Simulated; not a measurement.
# O4Se, r2SCAN: a self-consistent calculation at fixed positions

Program: an electronic-structure code (development build), plane waves with its own PAW datasets. The cell is a crystal's, with a point defect. It was generated, and needn't be a real material.

## Input

Lengths are in Å, energies in eV and positions fractional. Keys for the starting density, mixing and convergence are left out.

```yaml
crystal:
  lattice:
    - [0.033185, 3.1657, 0.160779]
    - [3.030968, 0.033185, -0.029311]
    - [1.578078, 1.347117, -4.767737]
  atoms:
    - { symbol: O, position: [0.052196, 0.056449, 0.994957] }
    - { symbol: O, position: [0.353716, 0.368249, 0.286124] }
    - { symbol: Se, position: [0.645933, 0.695662, 0.703063] }
    - { symbol: O, position: [0.519434, 0.03484, 0.994689] }
    - { symbol: O, position: [0.985548, 0.496796, 0.004664] }
kpoints:
  mp_grid: { grid: [6, 6, 4], shift: [0.5, 0.5, 0.0] }
magnetization:
  spin_polarized: false
scf:
  occupations: { method: fermi_dirac, width: 0.0124 }
  lower_state_search: "off"
hamiltonian:
  pseudopotentials: { kind: paw }
  xc: r2scan
basis:
  ecutwfc: 500
```

## Result

- Free energy: -7731.4996 eV per cell, -1546.2999 eV per atom (its zero depends on the PAW datasets)
- Energy extrapolated to zero smearing: -7731.4993 eV per cell
- Valence electrons: 40
- k-points at the start of the run: 72
- Spin: not polarised

Electrons near each atom are the smooth valence density's integral over a sphere (radii in Å: O 0.95, Se 1.40). The spheres may overlap, only waves up to 11 Å⁻¹ are summed, and the values aren't ionic charges.

| Atom | Electrons |
|---|---|
| O 1 | 6.02 |
| O 2 | 5.34 |
| Se 3 | 15.00 |
| O 4 | 5.73 |
| O 5 | 5.88 |

Long-wave Fourier components of the smooth valence density, as its integral over the cell times exp(-iG·r), in electrons:

| h k l | d, Å | Re | Im |
|---|---|---|---|
| 0 0 1 | 4.814 | 10.4 | 7.61 |
| 1 0 0 | 3.092 | -5.20 | 4.65 |
| 1 0 1 | 2.909 | -4.84 | -5.71 |
| 0 1 1 | 2.908 | -7.00 | -4.64 |
| 0 1 0 | 2.873 | -2.62 | 4.39 |
| 0 0 2 | 2.407 | -0.37 | -3.16 |
| 1 0 -1 | 2.374 | 15.0 | 1.53 |
| 0 1 2 | 2.226 | 13.1 | -5.16 |
| 1 1 1 | 2.210 | 7.71 | -3.68 |
| 0 1 -1 | 2.180 | 14.1 | -3.28 |
| 1 -1 0 | 2.160 | 7.94 | 2.31 |
| 1 0 2 | 2.141 | 13.8 | -1.73 |
| 1 1 0 | 2.053 | -8.32 | -4.83 |
| 1 -1 -1 | 2.037 | -3.76 | -5.62 |

This state isn't known to be the ground state.
